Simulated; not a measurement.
# Er4Rh8, r2SCAN: a self-consistent calculation at fixed positions

Program: an electronic-structure code (development build), plane waves with its own PAW datasets. The cell matches entry 1524404 of the Crystallography Open Database, at 0.980 times its volume per atom.

## Input

Lengths are in Å, energies in eV and positions fractional. Keys for the starting density, mixing and convergence are left out.

```yaml
crystal:
  lattice:
    - [0.0, 3.70774566, 3.70774566]
    - [7.41549133, 0.0, 7.41549133]
    - [3.70774566, 3.70774566, 0.0]
  atoms:
    - { symbol: Er, position: [0.0, 0.0, 0.0] }
    - { symbol: Er, position: [0.0, 0.5, 0.0] }
    - { symbol: Er, position: [0.25, 0.125, 0.25] }
    - { symbol: Er, position: [0.25, 0.625, 0.25] }
    - { symbol: Rh, position: [0.625, 0.3125, 0.625] }
    - { symbol: Rh, position: [0.625, 0.8125, 0.625] }
    - { symbol: Rh, position: [0.125, 0.3125, 0.625] }
    - { symbol: Rh, position: [0.125, 0.8125, 0.625] }
    - { symbol: Rh, position: [0.625, 0.3125, 0.125] }
    - { symbol: Rh, position: [0.625, 0.8125, 0.125] }
    - { symbol: Rh, position: [0.625, 0.0625, 0.625] }
    - { symbol: Rh, position: [0.625, 0.5625, 0.625] }
kpoints:
  mp_grid: { grid: [4, 2, 4], shift: [0.0, 0.0, 0.0] }
magnetization:
  spin_polarized: true
scf:
  occupations: { method: fermi_dirac }
hamiltonian:
  pseudopotentials: { kind: paw }
  xc: r2scan
basis:
  ecutwfc: 500
```

## Result

- Free energy: -99729.9118 eV per cell, -8310.8260 eV per atom (its zero depends on the PAW datasets)
- Energy extrapolated to zero smearing: -99729.7470 eV per cell
- Valence electrons: 224
- k-points at the start of the run: 20 (the crystal's symmetry wasn't imposed)
- Spin: collinear

Electrons near each atom are the smooth valence density's integral over a sphere (radii in Å: Er 1.40, Rh 1.40). The spheres may overlap, only waves up to 11 Å⁻¹ are summed, and the values aren't ionic charges. The spin moments are the program's own, from other spheres that don't overlap.

| Atom | Electrons | Spin moment, μB |
|---|---|---|
| Er 1 | 19.93 | 2.97 |
| Er 2 | 19.93 | 2.97 |
| Er 3 | 19.93 | 2.97 |
| Er 4 | 19.93 | 2.97 |
| Rh 5 | 16.50 | -0.03 |
| Rh 6 | 16.50 | -0.03 |
| Rh 7 | 16.50 | -0.03 |
| Rh 8 | 16.50 | -0.03 |
| Rh 9 | 16.50 | -0.03 |
| Rh 10 | 16.50 | -0.03 |
| Rh 11 | 16.50 | -0.03 |
| Rh 12 | 16.50 | -0.03 |

Long-wave Fourier components of the smooth valence density, as its integral over the cell times exp(-iG·r), in electrons:

| h k l | d, Å | Re | Im |
|---|---|---|---|
| 0 2 0 | 4.281 | -3.31 | 3.31 |
| 1 2 1 | 4.281 | -3.31 | -3.31 |
| 0 0 1 | 4.281 | -3.31 | 3.31 |
| 1 0 0 | 4.281 | -3.31 | 3.31 |
| 1 4 1 | 2.622 | 51.9 | 0.00 |
| 1 -2 0 | 2.622 | 51.9 | 0.00 |
| 0 2 -1 | 2.622 | 51.9 | 0.00 |
| 1 2 2 | 2.622 | 51.9 | 0.00 |
| 2 2 1 | 2.622 | 51.9 | 0.00 |
| 1 0 -1 | 2.622 | 51.9 | 0.00 |
| 0 4 1 | 2.236 | 44.9 | 44.9 |
| 1 4 0 | 2.236 | 44.9 | 44.9 |
| 1 4 2 | 2.236 | 44.9 | -44.9 |
| 2 4 1 | 2.236 | 44.9 | -44.9 |

This state isn't known to be the ground state. An open f shell has many self-consistent states, and a run often ends in a higher one.
